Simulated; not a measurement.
# S6PdMo2, a composed functional: a self-consistent calculation at fixed positions

Program: an electronic-structure code (development build), plane waves with its own PAW datasets. The cell is a known structure type with other elements put in, then strained and with its atoms displaced. It was generated, and needn't be a real material.

## Input

Lengths are in Å, energies in eV and positions fractional. Keys for the starting density, mixing and convergence are left out.

```yaml
crystal:
  lattice:
    - [-0.001029, 3.296321, -0.002671]
    - [5.946611, -1.650014, 0.000659]
    - [-1.586137, 1.655992, -9.060581]
  atoms:
    - { symbol: S, position: [0.009685, 0.739055, 0.776676] }
    - { symbol: S, position: [0.993235, 0.23052, 0.228342] }
    - { symbol: Pd, position: [0.012657, 0.948821, 0.997446] }
    - { symbol: S, position: [0.767053, 0.689544, 0.133545] }
    - { symbol: S, position: [0.185478, 0.318061, 0.871032] }
    - { symbol: Mo, position: [0.325535, 0.944271, 0.289218] }
    - { symbol: Mo, position: [0.65416, 0.067428, 0.713907] }
    - { symbol: S, position: [0.315905, 0.253589, 0.55433] }
    - { symbol: S, position: [0.601699, 0.724823, 0.463571] }
kpoints:
  mp_grid: { grid: [6, 3, 2], shift: [0.0, 0.0, 0.5] }
magnetization:
  spin_polarized: false
scf:
  occupations: { method: fermi_dirac, width: 0.0149 }
  lower_state_search: "off"
hamiltonian:
  pseudopotentials: { kind: paw }
  xc: { exchange: r2scan, correlation: pbe }
basis:
  ecutwfc: 500
```

## Result

- Free energy: -22356.9373 eV per cell, -2484.1041 eV per atom (its zero depends on the PAW datasets)
- Energy extrapolated to zero smearing: -22356.9349 eV per cell
- Valence electrons: 82
- k-points at the start of the run: 18
- Spin: not polarised

Electrons near each atom are the smooth valence density's integral over a sphere (radii in Å: S 1.32, Pd 1.40, Mo 1.40). The spheres may overlap, only waves up to 11 Å⁻¹ are summed, and the values aren't ionic charges.

| Atom | Electrons |
|---|---|
| S 1 | 5.36 |
| S 2 | 5.31 |
| Pd 3 | 17.60 |
| S 4 | 5.50 |
| S 5 | 5.26 |
| Mo 6 | 12.34 |
| Mo 7 | 12.31 |
| S 8 | 5.20 |
| S 9 | 5.10 |

Long-wave Fourier components of the smooth valence density, as its integral over the cell times exp(-iG·r), in electrons:

| h k l | d, Å | Re | Im |
|---|---|---|---|
| 0 0 1 | 9.059 | 9.54 | 0.79 |
| 0 1 0 | 5.857 | 32.1 | 4.28 |
| 0 1 -1 | 5.357 | 0.32 | 5.86 |
| 0 1 1 | 4.573 | 15.2 | 3.94 |
| 0 0 2 | 4.530 | -5.46 | 0.31 |
| 0 1 -2 | 3.925 | -0.37 | 5.00 |
| 0 1 2 | 3.317 | -4.85 | 5.04 |
| 1 -1 1 | 3.152 | 7.19 | -6.14 |
| 1 0 0 | 3.150 | 7.43 | -2.18 |
| 1 0 1 | 3.102 | 10.8 | 0.14 |
| 1 -1 0 | 3.100 | 6.97 | -4.29 |
| 0 0 3 | 3.020 | 11.8 | 1.15 |
| 0 2 -1 | 2.939 | 1.36 | 8.46 |
| 0 2 0 | 2.929 | 6.46 | 4.65 |

This state isn't known to be the ground state.
